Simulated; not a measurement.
# Co4Tb2B4, a composed functional: a self-consistent calculation at fixed positions

Program: an electronic-structure code (development build), plane waves with its own PAW datasets. The cell is strained, with displaced atoms. It was generated, and needn't be a real material.

## Input

Lengths are in Å, energies in eV and positions fractional. Keys for the starting density, mixing and convergence are left out.

```yaml
crystal:
  lattice:
    - [-0.135143, 7.123551, 0.018408]
    - [3.58787, -0.067572, -0.007099]
    - [1.769548, 1.734916, -4.663996]
  atoms:
    - { symbol: Co, position: [0.385186, 0.238797, 0.522061] }
    - { symbol: Co, position: [0.894015, 0.272217, 0.489377] }
    - { symbol: Co, position: [0.121547, 0.708728, 0.509987] }
    - { symbol: Co, position: [0.641281, 0.808709, 0.456908] }
    - { symbol: Tb, position: [0.996638, 0.99935, 0.00293] }
    - { symbol: Tb, position: [0.496985, 0.979376, 0.000903] }
    - { symbol: B, position: [0.198325, 0.379228, 0.22874] }
    - { symbol: B, position: [0.706115, 0.392354, 0.26176] }
    - { symbol: B, position: [0.301297, 0.598919, 0.761501] }
    - { symbol: B, position: [0.834541, 0.601505, 0.773927] }
kpoints:
  mp_grid: { grid: [3, 5, 4], shift: [0.0, 0.5, 0.0] }
magnetization:
  spin_polarized: false
scf:
  occupations: { method: fermi_dirac }
  lower_state_search: "off"
hamiltonian:
  pseudopotentials: { kind: paw }
  xc:
    exchange: { pbe: { weight: 1.0, kappa: 1.176, mu: 0.1844 } }
    correlation: pbe
basis:
  ecutwfc: 420
```

## Result

- Free energy: -40885.6419 eV per cell, -4088.5642 eV per atom (its zero depends on the PAW datasets)
- Energy extrapolated to zero smearing: -40884.8165 eV per cell
- Valence electrons: 118
- k-points at the start of the run: 31
- Spin: not polarised

Electrons near each atom are the smooth valence density's integral over a sphere (radii in Å: Co 1.39, Tb 1.40, B 1.15). The spheres may overlap, only waves up to 11 Å⁻¹ are summed, and the values aren't ionic charges.

| Atom | Electrons |
|---|---|
| Co 1 | 17.10 |
| Co 2 | 17.24 |
| Co 3 | 17.28 |
| Co 4 | 17.17 |
| Tb 5 | 17.08 |
| Tb 6 | 16.98 |
| B 7 | 2.76 |
| B 8 | 2.96 |
| B 9 | 2.80 |
| B 10 | 2.76 |

Long-wave Fourier components of the smooth valence density, as its integral over the cell times exp(-iG·r), in electrons:

| h k l | d, Å | Re | Im |
|---|---|---|---|
| 1 0 0 | 6.663 | 2.65 | 0.51 |
| 1 0 1 | 4.672 | 3.99 | 0.43 |
| 0 0 1 | 4.665 | -28.0 | -2.37 |
| 0 1 1 | 3.352 | 24.0 | 1.62 |
| 0 1 0 | 3.343 | 20.6 | 0.27 |
| 2 0 0 | 3.332 | 23.1 | 1.39 |
| 2 0 1 | 3.320 | 14.3 | 2.17 |
| 1 0 -1 | 3.312 | -7.13 | -1.32 |
| 1 -1 0 | 3.201 | -6.38 | 4.68 |
| 1 1 1 | 3.111 | 3.70 | -4.87 |
| 1 -1 -1 | 2.889 | 1.02 | -0.05 |
| 1 1 0 | 2.812 | -8.40 | 3.71 |
| 2 -1 0 | 2.575 | -21.1 | 2.74 |
| 1 0 2 | 2.492 | -6.60 | -1.88 |

This state isn't known to be the ground state.
